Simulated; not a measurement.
# Pd9Lu3B3, r2SCAN: a self-consistent calculation at fixed positions

Program: an electronic-structure code (development build), plane waves with its own PAW datasets. The cell is a slab in vacuum. It was generated, and needn't be a real material.

## Input

Lengths are in Å, energies in eV and positions fractional. Keys for the starting density, mixing and convergence are left out.

```yaml
crystal:
  lattice:
    - [5.72994, 0.0, 0.0]
    - [0.030758, -4.063256, 0.0]
    - [0.0, 0.0, 24.38366102]
  atoms:
    - { symbol: Pd, position: [0.370387, 0.505261, 0.34859409] }
    - { symbol: Pd, position: [0.831239, 0.473082, 0.46948851] }
    - { symbol: Pd, position: [0.378349, 0.503856, 0.58967152] }
    - { symbol: Pd, position: [0.139312, 0.965444, 0.40567614] }
    - { symbol: Pd, position: [0.62835, 0.966898, 0.52530396] }
    - { symbol: Pd, position: [0.119307, 0.98488, 0.65140592] }
    - { symbol: Pd, position: [0.853418, 0.488621, 0.35071741] }
    - { symbol: Pd, position: [0.322968, 0.444152, 0.46566182] }
    - { symbol: Pd, position: [0.872588, 0.50552, 0.58109002] }
    - { symbol: Lu, position: [0.580748, 0.987259, 0.4105687] }
    - { symbol: Lu, position: [0.082676, 0.990828, 0.51987134] }
    - { symbol: Lu, position: [0.63062, 0.009002, 0.6469308] }
    - { symbol: B, position: [0.12976, 0.51472, 0.41063841] }
    - { symbol: B, position: [0.60831, 0.490594, 0.52598598] }
    - { symbol: B, position: [0.101737, 0.487213, 0.63997791] }
kpoints:
  mp_grid: { grid: [3, 5, 1], shift: [0.0, 0.0, 0.0] }
magnetization:
  spin_polarized: false
scf:
  occupations: { method: cold, width: 0.2016 }
  lower_state_search: "off"
hamiltonian:
  pseudopotentials: { kind: paw }
  xc: r2scan
efield:
  axis: 3
  dipole_correction: true
  amplitude: -0.007
basis:
  ecutwfc: 500
```

## Result

- Free energy: -107572.9560 eV per cell, -7171.5304 eV per atom (its zero depends on the PAW datasets)
- Energy extrapolated to zero smearing: -107572.9566 eV per cell
- Valence electrons: 246
- k-points at the start of the run: 8
- Spin: not polarised

Electrons near each atom are the smooth valence density's integral over a sphere (radii in Å: Pd 1.40, Lu 1.40, B 1.15). The spheres may overlap, only waves up to 11 Å⁻¹ are summed, and the values aren't ionic charges.

| Atom | Electrons |
|---|---|
| Pd 1 | 17.44 |
| Pd 2 | 17.93 |
| Pd 3 | 17.74 |
| Pd 4 | 17.91 |
| Pd 5 | 17.93 |
| Pd 6 | 17.58 |
| Pd 7 | 17.30 |
| Pd 8 | 18.06 |
| Pd 9 | 17.91 |
| Lu 10 | 23.07 |
| Lu 11 | 23.08 |
| Lu 12 | 22.77 |
| B 13 | 4.06 |
| B 14 | 3.79 |
| B 15 | 3.20 |

Long-wave Fourier components of the smooth valence density, as its integral over the cell times exp(-iG·r), in electrons:

| h k l | d, Å | Re | Im |
|---|---|---|---|
| 0 0 1 | 24.384 | -197 | 0.29 |
| 0 0 2 | 12.192 | 86.1 | 1.98 |
| 0 0 3 | 8.128 | 13.5 | -6.18 |
| 0 0 4 | 6.096 | -47.8 | 8.68 |
| 1 0 0 | 5.730 | -3.38 | 3.58 |
| 1 0 1 | 5.578 | -3.59 | 0.63 |
| 1 0 -1 | 5.578 | 5.89 | -6.68 |
| 1 0 2 | 5.186 | 12.1 | -4.18 |
| 1 0 -2 | 5.186 | -2.97 | 7.51 |
| 0 0 5 | 4.877 | 20.7 | -5.95 |
| 1 0 3 | 4.683 | -18.5 | 6.36 |
| 1 0 -3 | 4.683 | -3.80 | -7.17 |
| 1 0 4 | 4.175 | 20.3 | -7.17 |
| 1 0 -4 | 4.175 | 10.6 | 8.01 |

This state isn't known to be the ground state.
